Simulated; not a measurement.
# SbTe, a composed functional: a self-consistent calculation at fixed positions

Program: an electronic-structure code (development build), plane waves with its own PAW datasets. The cell is a known structure type with other elements put in, at an estimated volume. It was generated, and needn't be a real material.

## Input

Lengths are in Å, energies in eV and positions fractional. Keys for the starting density, mixing and convergence are left out.

```yaml
crystal:
  lattice:
    - [0.0, 3.170091, 3.170091]
    - [3.170091, 0.0, 3.170091]
    - [3.170091, 3.170091, 0.0]
  atoms:
    - { symbol: Sb, position: [0.0, 0.0, 0.0] }
    - { symbol: Te, position: [0.5, 0.5, 0.5] }
kpoints:
  mp_grid: { grid: [5, 5, 5], shift: [0.0, 0.0, 0.0] }
magnetization:
  spin_polarized: false
scf:
  occupations: { method: fermi_dirac }
  lower_state_search: "off"
hamiltonian:
  pseudopotentials: { kind: paw }
  xc: { exchange: { rpw86: 0.18, slater: 0.82 }, correlation: lda }
basis:
  ecutwfc: 420
```

## Result

- Free energy: -13256.7079 eV per cell, -6628.3540 eV per atom (its zero depends on the PAW datasets)
- Energy extrapolated to zero smearing: -13256.6860 eV per cell
- Valence electrons: 31
- k-points at the start of the run: 10
- Spin: not polarised

Electrons near each atom are the smooth valence density's integral over a sphere (radii in Å: Sb 1.40, Te 1.40). The spheres may overlap, only waves up to 11 Å⁻¹ are summed, and the values aren't ionic charges.

| Atom | Electrons |
|---|---|
| Sb 1 | 12.95 |
| Te 2 | 14.02 |

Long-wave Fourier components of the smooth valence density, as the integral over the cell of the density times exp(-iG·r), in electrons:

| h k l | d, Å | Re | Im |
|---|---|---|---|
| 0 0 1 | 3.660 | -0.69 | 0.00 |
| 0 1 0 | 3.660 | -0.69 | 0.00 |
| 1 0 0 | 3.660 | -0.69 | 0.00 |
| 1 1 1 | 3.660 | -0.69 | 0.00 |
| 0 1 1 | 3.170 | 19.0 | 0.00 |
| 1 0 1 | 3.170 | 19.0 | 0.00 |
| 1 1 0 | 3.170 | 19.0 | 0.00 |
| 0 1 -1 | 2.242 | 13.6 | 0.00 |
| 1 0 -1 | 2.242 | 13.6 | 0.00 |
| 1 1 2 | 2.242 | 13.6 | 0.00 |
| 1 2 1 | 2.242 | 13.6 | 0.00 |
| 1 -1 0 | 2.242 | 13.6 | 0.00 |
| 2 1 1 | 2.242 | 13.6 | 0.00 |
| 0 1 2 | 1.912 | -0.08 | 0.00 |

This state isn't known to be the ground state.
